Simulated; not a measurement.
# ReF6Rb2, PBE: a self-consistent calculation at fixed positions

Program: an electronic-structure code (development build), plane waves with its own PAW datasets. The cell matches entry 2242481 of the Crystallography Open Database, at 1.013 times its volume per atom.

## Input

Lengths are in Å, energies in eV and positions fractional. Keys for the starting density, mixing and convergence are left out.

```yaml
crystal:
  lattice:
    - [3.009464, 5.212541, 0.0]
    - [-3.009464, 5.212541, 0.0]
    - [0.0, 0.0, 4.738427]
  atoms:
    - { symbol: Re, position: [0.0, 0.0, 0.0] }
    - { symbol: F, position: [0.3151, 0.8425, 0.2231] }
    - { symbol: F, position: [0.8424, 0.3151, 0.2231] }
    - { symbol: F, position: [0.8425, 0.8424, 0.2231] }
    - { symbol: F, position: [0.1576, 0.1575, 0.7769] }
    - { symbol: F, position: [0.1575, 0.6849, 0.7769] }
    - { symbol: F, position: [0.6849, 0.1576, 0.7769] }
    - { symbol: Rb, position: [0.3333, 0.3334, 0.2971] }
    - { symbol: Rb, position: [0.6667, 0.6666, 0.7029] }
kpoints:
  mp_grid: { grid: [4, 4, 4], shift: [0.0, 0.0, 0.0] }
magnetization:
  spin_polarized: false
scf:
  occupations: { method: fermi_dirac }
  lower_state_search: "off"
hamiltonian:
  pseudopotentials: { kind: paw }
  xc: pbe
basis:
  ecutwfc: 420
```

## Result

- Free energy: -22257.7025 eV per cell, -2473.0781 eV per atom (its zero depends on the PAW datasets)
- Energy extrapolated to zero smearing: -22257.5024 eV per cell
- Valence electrons: 75
- k-points at the start of the run: 24
- Spin: not polarised

Electrons near each atom are the smooth valence density's integral over a sphere (radii in Å: Re 1.40, F 0.96, Rb 1.40). The spheres may overlap, only waves up to 11 Å⁻¹ are summed, and the values aren't ionic charges.

| Atom | Electrons |
|---|---|
| Re 1 | 14.23 |
| F 2 | 6.73 |
| F 3 | 6.73 |
| F 4 | 6.73 |
| F 5 | 6.73 |
| F 6 | 6.73 |
| F 7 | 6.73 |
| Rb 8 | 7.45 |
| Rb 9 | 7.45 |

Long-wave Fourier components of the smooth valence density, as its integral over the cell times exp(-iG·r), in electrons:

| h k l | d, Å | Re | Im |
|---|---|---|---|
| 0 1 0 | 5.213 | 14.2 | 0.00 |
| 1 1 0 | 5.213 | 14.2 | 0.00 |
| 1 0 0 | 5.213 | 14.2 | 0.00 |
| 0 0 1 | 4.738 | 14.0 | 0.00 |
| 0 1 1 | 3.506 | 12.6 | 0.00 |
| 0 1 -1 | 3.506 | 11.5 | 0.00 |
| 1 1 1 | 3.506 | 11.5 | 0.00 |
| 1 1 -1 | 3.506 | 12.6 | 0.00 |
| 1 0 1 | 3.506 | 12.6 | 0.00 |
| 1 0 -1 | 3.506 | 11.5 | 0.00 |
| 1 2 0 | 3.010 | 5.82 | -0.01 |
| 1 -1 0 | 3.010 | 5.82 | -0.01 |
| 2 1 0 | 3.010 | 5.82 | 0.01 |
| 0 2 0 | 2.606 | -11.4 | 0.00 |

This state isn't known to be the ground state.
